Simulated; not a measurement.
# VYb, a composed functional: a self-consistent calculation at fixed positions

Program: an electronic-structure code (development build), plane waves with its own PAW datasets. The cell is a known structure type with other elements put in, at an estimated volume. It was generated, and needn't be a real material.

## Input

Lengths are in Å, energies in eV and positions fractional. Keys for the starting density, mixing and convergence are left out.

```yaml
crystal:
  lattice:
    - [3.3005201, 0.0, 0.0]
    - [0.0, 3.3005201, 0.0]
    - [0.0, 0.0, 3.3005201]
  atoms:
    - { symbol: V, position: [0.5, 0.5, 0.5], spin: 2.0 }
    - { symbol: Yb, position: [0.0, 0.0, 0.0], spin: -1.0 }
kpoints:
  mp_grid: { grid: [5, 5, 5], shift: [0, 0, 0] }
magnetization:
  spin_polarized: true
scf:
  occupations: { method: methfessel_paxton, width: 0.2194 }
hamiltonian:
  pseudopotentials: { kind: paw }
  xc:
    exchange: pbe
    correlation: pbe
    exx: { coeff: 0.273, omega: 0.2 }
basis:
  ecutwfc: 420
```

## Result

- Free energy: -16703.5316 eV per cell, -8351.7658 eV per atom (its zero depends on the PAW datasets)
- Energy extrapolated to zero smearing: -16703.5332 eV per cell
- Valence electrons: 37
- k-points at the start of the run: 10
- Spin: collinear
- Total spin moment of the cell: about 2.7 μB

Electrons near each atom are the smooth valence density's integral over a sphere (radii in Å: V 1.40, Yb 1.40). The spheres may overlap, only waves up to 11 Å⁻¹ are summed, and the values aren't ionic charges. The spin moments are the program's own, from other spheres that don't overlap.

| Atom | Electrons | Spin moment, μB |
|---|---|---|
| V 1 | 12.26 | 2.68 |
| Yb 2 | 22.24 | -0.74 |

Long-wave Fourier components of the smooth valence density, as its integral over the cell times exp(-iG·r), in electrons:

| h k l | d, Å | Re | Im |
|---|---|---|---|
| 0 0 1 | 3.300 | 8.25 | 0.00 |
| 0 1 0 | 3.300 | 8.24 | 0.00 |
| 1 0 0 | 3.300 | 8.25 | 0.00 |
| 0 1 1 | 2.334 | 20.3 | 0.00 |
| 0 1 -1 | 2.334 | 20.3 | 0.00 |
| 1 0 1 | 2.334 | 20.3 | 0.00 |
| 1 0 -1 | 2.334 | 20.3 | 0.00 |
| 1 1 0 | 2.334 | 20.3 | 0.00 |
| 1 -1 0 | 2.334 | 20.3 | 0.00 |
| 1 1 1 | 1.906 | 5.71 | 0.00 |
| 1 1 -1 | 1.906 | 5.71 | 0.00 |
| 1 -1 1 | 1.906 | 5.71 | 0.00 |
| 1 -1 -1 | 1.906 | 5.71 | 0.00 |
| 0 0 2 | 1.650 | 13.6 | 0.00 |

This state isn't known to be the ground state.
